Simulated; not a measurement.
# Be2K2F8Pb, a composed functional: a self-consistent calculation at fixed positions

Program: an electronic-structure code (development build), plane waves with its own PAW datasets. The cell is strained, with displaced atoms. It was generated, and needn't be a real material.

## Input

Lengths are in Å, energies in eV and positions fractional. Keys for the starting density, mixing and convergence are left out.

```yaml
crystal:
  lattice:
    - [5.495272, -0.004455, 0.00566]
    - [-2.751494, 4.76991, -0.005203]
    - [-2.741832, 1.588019, 6.88286]
  atoms:
    - { symbol: Be, position: [0.438074, 0.606785, 0.241356] }
    - { symbol: Be, position: [0.603661, 0.441534, 0.746197] }
    - { symbol: K, position: [0.22832, 0.795302, 0.614103] }
    - { symbol: K, position: [0.840337, 0.227621, 0.397574] }
    - { symbol: F, position: [0.315836, 0.694711, 0.977739] }
    - { symbol: F, position: [0.634084, 0.324173, 0.996455] }
    - { symbol: Pb, position: [0.962628, 0.998453, 0.013899] }
    - { symbol: F, position: [0.289729, 0.743482, 0.308985] }
    - { symbol: F, position: [0.264448, 0.233872, 0.312418] }
    - { symbol: F, position: [0.740004, 0.773948, 0.261363] }
    - { symbol: F, position: [0.753563, 0.320275, 0.691804] }
    - { symbol: F, position: [0.244207, 0.278419, 0.714573] }
    - { symbol: F, position: [0.725803, 0.757568, 0.698794] }
kpoints:
  mp_grid: { grid: [4, 4, 3], shift: [0.0, 0.5, 0.5] }
magnetization:
  spin_polarized: false
scf:
  occupations: { method: fermi_dirac }
  lower_state_search: "off"
hamiltonian:
  pseudopotentials: { kind: paw }
  xc: { exchange: pbe, correlation: none }
basis:
  ecutwfc: 420
```

## Result

- Free energy: -21396.3160 eV per cell, -1645.8705 eV per atom (its zero depends on the PAW datasets)
- Energy extrapolated to zero smearing: -21396.3160 eV per cell
- Valence electrons: 92
- k-points at the start of the run: 24
- Spin: not polarised

Electrons near each atom are the smooth valence density's integral over a sphere (radii in Å: Be 1.31, K 1.40, F 0.96, Pb 1.40). The spheres may overlap, only waves up to 11 Å⁻¹ are summed, and the values aren't ionic charges.

| Atom | Electrons |
|---|---|
| Be 1 | 4.63 |
| Be 2 | 5.28 |
| K 3 | 7.88 |
| K 4 | 7.86 |
| F 5 | 6.68 |
| F 6 | 6.69 |
| Pb 7 | 11.67 |
| F 8 | 6.73 |
| F 9 | 6.71 |
| F 10 | 6.83 |
| F 11 | 6.77 |
| F 12 | 6.73 |
| F 13 | 6.78 |

Long-wave Fourier components of the smooth valence density, as its integral over the cell times exp(-iG·r), in electrons:

| h k l | d, Å | Re | Im |
|---|---|---|---|
| 0 0 1 | 6.886 | 1.82 | 0.67 |
| 0 1 0 | 4.647 | 3.99 | 1.03 |
| 1 -1 -1 | 4.640 | 2.04 | 1.32 |
| 1 0 0 | 4.638 | 2.67 | 0.49 |
| 1 -1 0 | 4.330 | 5.42 | 4.20 |
| 0 1 1 | 4.327 | 7.36 | -3.44 |
| 1 0 -1 | 4.319 | 3.52 | 3.87 |
| 0 1 -1 | 3.505 | -1.18 | 6.72 |
| 1 0 1 | 3.502 | -3.63 | 2.02 |
| 1 -1 -2 | 3.498 | -4.94 | 2.05 |
| 0 0 2 | 3.443 | -7.71 | -0.88 |
| 1 -1 1 | 3.125 | 12.1 | -2.51 |
| 0 1 2 | 3.121 | 11.6 | -2.54 |
| 1 0 -2 | 3.118 | 1.57 | 1.30 |

This state isn't known to be the ground state.
